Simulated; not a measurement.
# MgAlF5S, BLYP: a self-consistent calculation at fixed positions

Program: an electronic-structure code (development build), plane waves with its own PAW datasets. The cell is a crystal's, with a point defect. It was generated, and needn't be a real material.

## Input

Lengths are in Å, energies in eV and positions fractional. Keys for the starting density, mixing and convergence are left out.

```yaml
crystal:
  lattice:
    - [0.040191, 0.02787, 3.763068]
    - [3.83927, -3.389374, 1.898674]
    - [3.713226, 3.287466, -1.816228]
  atoms:
    - { symbol: Mg, position: [0.05857, 0.999373, 0.0252] }
    - { symbol: Al, position: [0.967259, 0.503592, 0.471006] }
    - { symbol: F, position: [0.999982, 0.738207, 0.749907] }
    - { symbol: F, position: [0.98634, 0.294193, 0.260285] }
    - { symbol: F, position: [0.433189, 0.519322, 0.500676] }
    - { symbol: F, position: [0.720656, 0.788144, 0.195211] }
    - { symbol: F, position: [0.315652, 0.240442, 0.804441] }
    - { symbol: S, position: [0.193612, 0.902435, 0.588563] }
kpoints:
  mp_grid: { grid: [5, 4, 4], shift: [0.5, 0.0, 0.0] }
magnetization:
  spin_polarized: false
scf:
  occupations: { method: fermi_dirac, width: 0.143 }
  lower_state_search: "off"
hamiltonian:
  pseudopotentials: { kind: paw }
  xc: blyp
total_charge: -1
basis:
  ecutwfc: 420
```

## Result

- Free energy: -7421.5502 eV per cell, -927.6938 eV per atom (its zero depends on the PAW datasets)
- Energy extrapolated to zero smearing: -7421.4742 eV per cell
- Valence electrons: 55
- k-points at the start of the run: 42
- Spin: not polarised

Electrons near each atom are the smooth valence density's integral over a sphere (radii in Å: Mg 1.40, Al 1.40, F 0.96, S 1.32). The spheres may overlap, only waves up to 11 Å⁻¹ are summed, and the values aren't ionic charges.

| Atom | Electrons |
|---|---|
| Mg 1 | 9.16 |
| Al 2 | 4.71 |
| F 3 | 6.90 |
| F 4 | 6.89 |
| F 5 | 6.87 |
| F 6 | 6.79 |
| F 7 | 6.76 |
| S 8 | 6.04 |

Long-wave Fourier components of the smooth valence density, as its integral over the cell times exp(-iG·r), in electrons:

| h k l | d, Å | Re | Im |
|---|---|---|---|
| 0 1 0 | 5.079 | 4.14 | 3.46 |
| 0 0 1 | 4.947 | 0.46 | 0.88 |
| 0 1 1 | 3.775 | 10.8 | -1.36 |
| 1 1 0 | 3.397 | 1.71 | -0.62 |
| 0 1 -1 | 3.351 | 13.3 | -2.37 |
| 1 0 -1 | 3.338 | -3.00 | 4.12 |
| 1 0 0 | 3.302 | 11.2 | -6.89 |
| 1 1 -1 | 3.260 | 8.11 | -2.89 |
| 0 2 0 | 2.540 | -6.13 | 4.42 |
| 1 2 0 | 2.507 | -5.62 | -1.90 |
| 1 1 1 | 2.493 | -13.8 | -1.23 |
| 1 -1 -1 | 2.478 | -8.39 | -4.03 |
| 0 0 2 | 2.474 | -5.38 | -2.75 |
| 1 0 -2 | 2.429 | -9.43 | -3.19 |

This state isn't known to be the ground state.
